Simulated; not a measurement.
# NiF6Cs2, r2SCAN: a self-consistent calculation at fixed positions

Program: an electronic-structure code (development build), plane waves with its own PAW datasets. The cell is a known structure type with other elements put in, at an estimated volume. It was generated, and needn't be a real material.

## Input

Lengths are in Å, energies in eV and positions fractional. Keys for the starting density, mixing and convergence are left out.

```yaml
crystal:
  lattice:
    - [3.16429771, 5.48072203, 0.0]
    - [-3.16429771, 5.48072203, 0.0]
    - [0.0, 0.0, 4.94637497]
  atoms:
    - { symbol: Ni, position: [0.0, 0.0, 0.0] }
    - { symbol: F, position: [0.16, 0.68, 0.198] }
    - { symbol: F, position: [0.16, 0.16, 0.198] }
    - { symbol: F, position: [0.68, 0.16, 0.198] }
    - { symbol: F, position: [0.84, 0.32, 0.802] }
    - { symbol: F, position: [0.32, 0.84, 0.802] }
    - { symbol: F, position: [0.84, 0.84, 0.802] }
    - { symbol: Cs, position: [0.3333, 0.3334, 0.692] }
    - { symbol: Cs, position: [0.6667, 0.6666, 0.308] }
kpoints:
  mp_grid: { grid: [4, 4, 4], shift: [0.0, 0.0, 0.0] }
magnetization:
  spin_polarized: false
scf:
  occupations: { method: fermi_dirac }
  lower_state_search: "off"
hamiltonian:
  pseudopotentials: { kind: paw }
  xc: r2scan
basis:
  ecutwfc: 500
```

## Result

- Free energy: -22078.3239 eV per cell, -2453.1471 eV per atom (its zero depends on the PAW datasets)
- Energy extrapolated to zero smearing: -22078.3214 eV per cell
- Valence electrons: 78
- k-points at the start of the run: 24
- Spin: not polarised

Electrons near each atom are the smooth valence density's integral over a sphere (radii in Å: Ni 1.38, F 0.96, Cs 1.40). The spheres may overlap, only waves up to 11 Å⁻¹ are summed, and the values aren't ionic charges.

| Atom | Electrons |
|---|---|
| Ni 1 | 17.41 |
| F 2 | 6.61 |
| F 3 | 6.61 |
| F 4 | 6.61 |
| F 5 | 6.61 |
| F 6 | 6.61 |
| F 7 | 6.61 |
| Cs 8 | 6.67 |
| Cs 9 | 6.67 |

Long-wave Fourier components of the smooth valence density, as the integral over the cell of the density times exp(-iG·r), in electrons:

| h k l | d, Å | Re | Im |
|---|---|---|---|
| 0 1 0 | 5.481 | 18.3 | 0.00 |
| 1 0 0 | 5.481 | 18.3 | 0.00 |
| 1 1 0 | 5.481 | 18.3 | 0.00 |
| 0 0 1 | 4.946 | 24.0 | 0.00 |
| 0 1 1 | 3.672 | 16.2 | 0.00 |
| 0 1 -1 | 3.672 | 20.3 | 0.00 |
| 1 0 1 | 3.672 | 16.2 | 0.00 |
| 1 0 -1 | 3.672 | 20.3 | 0.00 |
| 1 1 1 | 3.672 | 20.3 | 0.00 |
| 1 1 -1 | 3.672 | 16.2 | 0.00 |
| 1 -1 0 | 3.164 | 9.00 | 0.00 |
| 1 2 0 | 3.164 | 9.00 | 0.00 |
| 2 1 0 | 3.164 | 9.00 | 0.00 |
| 0 2 0 | 2.740 | -5.22 | 0.00 |

This state isn't known to be the ground state. Spin polarisation was switched off, and a magnetic state may lie much lower.
